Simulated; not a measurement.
# CoF6Pt, PBE: a self-consistent calculation at fixed positions

Program: an electronic-structure code (development build), plane waves with its own PAW datasets. The cell is a known structure type with other elements put in, then strained and with its atoms displaced. It was generated, and needn't be a real material.

## Input

Lengths are in Å, energies in eV and positions fractional. Keys for the starting density, mixing and convergence are left out.

```yaml
crystal:
  lattice:
    - [4.849248, 0.005719, -0.045421]
    - [-2.419671, 4.274688, 0.021483]
    - [-2.464985, 1.421678, 4.602164]
  atoms:
    - { symbol: Co, position: [0.502485, 0.518454, 0.494406] }
    - { symbol: F, position: [0.252174, 0.127178, 0.754353] }
    - { symbol: F, position: [0.885104, 0.367815, 0.758632] }
    - { symbol: F, position: [0.632006, 0.760599, 0.758427] }
    - { symbol: F, position: [0.76199, 0.888255, 0.246979] }
    - { symbol: F, position: [0.119659, 0.631609, 0.247283] }
    - { symbol: F, position: [0.36934, 0.238225, 0.246808] }
    - { symbol: Pt, position: [0.007911, 0.003885, 0.017277] }
kpoints:
  mp_grid: { grid: [5, 5, 4], shift: [0.0, 0.5, 0.0] }
magnetization:
  spin_polarized: false
scf:
  occupations: { method: fermi_dirac }
  lower_state_search: "off"
hamiltonian:
  pseudopotentials: { kind: paw }
  xc: pbe
basis:
  ecutwfc: 420
```

## Result

- Free energy: -22492.7333 eV per cell, -2811.5917 eV per atom (its zero depends on the PAW datasets)
- Energy extrapolated to zero smearing: -22492.6385 eV per cell
- Valence electrons: 77
- k-points at the start of the run: 51
- Spin: not polarised

Electrons near each atom are the smooth valence density's integral over a sphere (radii in Å: Co 1.39, F 0.96, Pt 1.40). The spheres may overlap, only waves up to 11 Å⁻¹ are summed, and the values aren't ionic charges.

| Atom | Electrons |
|---|---|
| Co 1 | 16.98 |
| F 2 | 6.72 |
| F 3 | 6.78 |
| F 4 | 6.75 |
| F 5 | 6.81 |
| F 6 | 6.80 |
| F 7 | 6.82 |
| Pt 8 | 18.29 |

Long-wave Fourier components of the smooth valence density, as the integral over the cell of the density times exp(-iG·r), in electrons:

| h k l | d, Å | Re | Im |
|---|---|---|---|
| 0 0 1 | 4.579 | 0.53 | -1.95 |
| 0 1 0 | 4.085 | 0.73 | 0.85 |
| 1 -1 -1 | 4.047 | 0.47 | 0.16 |
| 1 0 0 | 4.018 | 0.16 | -0.55 |
| 0 1 1 | 3.630 | 30.4 | -3.12 |
| 1 0 -1 | 3.624 | 30.4 | 0.64 |
| 1 -1 0 | 3.567 | 30.0 | 1.20 |
| 1 -1 -2 | 2.683 | 17.3 | 2.13 |
| 0 1 -1 | 2.679 | 16.7 | -0.62 |
| 1 0 1 | 2.643 | 16.8 | -1.36 |
| 1 1 0 | 2.461 | 5.91 | -1.51 |
| 1 -2 -1 | 2.456 | 6.25 | 2.92 |
| 2 -1 -1 | 2.424 | 6.34 | 1.17 |
| 1 0 -2 | 2.320 | -3.11 | 2.36 |

This state isn't known to be the ground state. Spin polarisation was switched off, and a magnetic state may lie much lower.
